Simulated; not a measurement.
# Cd6Sn2N2, a composed functional: a self-consistent calculation at fixed positions

Program: an electronic-structure code (development build), plane waves with its own PAW datasets. The cell is a known structure type with other elements put in, at an estimated volume. It was generated, and needn't be a real material.

## Input

Lengths are in Å, energies in eV and positions fractional. Keys for the starting density, mixing and convergence are left out.

```yaml
crystal:
  lattice:
    - [6.411674, 0.0, 0.0]
    - [0.0, 6.411674, 0.0]
    - [0.0, 0.0, 4.785793]
  atoms:
    - { symbol: Cd, position: [0.2041, 0.7041, 0.0655] }
    - { symbol: Cd, position: [0.7041, 0.7959, 0.9345] }
    - { symbol: Cd, position: [0.7959, 0.2959, 0.0655] }
    - { symbol: Cd, position: [0.2959, 0.2041, 0.9345] }
    - { symbol: Sn, position: [0.0, 0.5, 0.548] }
    - { symbol: Sn, position: [0.5, 0.0, 0.452] }
    - { symbol: Cd, position: [0.0, 0.0, 0.5] }
    - { symbol: Cd, position: [0.5, 0.5, 0.5] }
    - { symbol: "N", position: [0.0, 0.0, 0.0] }
    - { symbol: "N", position: [0.5, 0.5, 0.0] }
kpoints:
  mp_grid: { grid: [2, 2, 3], shift: [0, 0, 0] }
magnetization:
  spin_polarized: false
scf:
  occupations: { method: fermi_dirac }
hamiltonian:
  pseudopotentials: { kind: paw }
  xc:
    exchange: pbe
    correlation: pbe
    exx: { coeff: 0.181, omega: 0.324 }
basis:
  ecutwfc: 420
```

## Result

The hybrid ran on the mesh above. Its free energy and density were then corrected to a 3×3×4 mesh, by adding the change that a PBE run showed between the two meshes.

- Free energy: -62359.8047 eV per cell, -6235.9805 eV per atom (its zero depends on the PAW datasets)
- Valence electrons: 158
- k-points at the start of the run: 6
- Spin: not polarised

Electrons near each atom are the smooth valence density's integral over a sphere (radii in Å: Cd 1.40, Sn 1.40, N 1.02). The spheres may overlap, only waves up to 11 Å⁻¹ are summed, and the values aren't ionic charges.

| Atom | Electrons |
|---|---|
| Cd 1 | 18.73 |
| Cd 2 | 18.73 |
| Cd 3 | 18.73 |
| Cd 4 | 18.73 |
| Sn 5 | 12.24 |
| Sn 6 | 12.24 |
| Cd 7 | 18.69 |
| Cd 8 | 18.69 |
| N 9 | 4.67 |
| N 10 | 4.67 |

Long-wave Fourier components of the smooth valence density, as its integral over the cell times exp(-iG·r), in electrons:

| h k l | d, Å | Re | Im |
|---|---|---|---|
| 0 0 1 | 4.786 | 15.7 | 0.00 |
| 1 1 0 | 4.534 | 14.8 | 0.00 |
| 1 -1 0 | 4.534 | 14.8 | 0.00 |
| 0 1 1 | 3.835 | 0.00 | 1.23 |
| 0 1 -1 | 3.835 | 0.00 | -1.23 |
| 1 0 1 | 3.835 | 0.00 | -1.23 |
| 1 0 -1 | 3.835 | 0.00 | 1.23 |
| 1 1 1 | 3.291 | -8.62 | -21.0 |
| 1 1 -1 | 3.291 | -8.62 | 21.0 |
| 1 -1 1 | 3.291 | -8.62 | 21.0 |
| 1 -1 -1 | 3.291 | -8.62 | -21.0 |
| 0 2 0 | 3.206 | 5.53 | 0.00 |
| 2 0 0 | 3.206 | 5.53 | 0.00 |
| 1 2 0 | 2.867 | -27.3 | 0.00 |

This state isn't known to be the ground state.
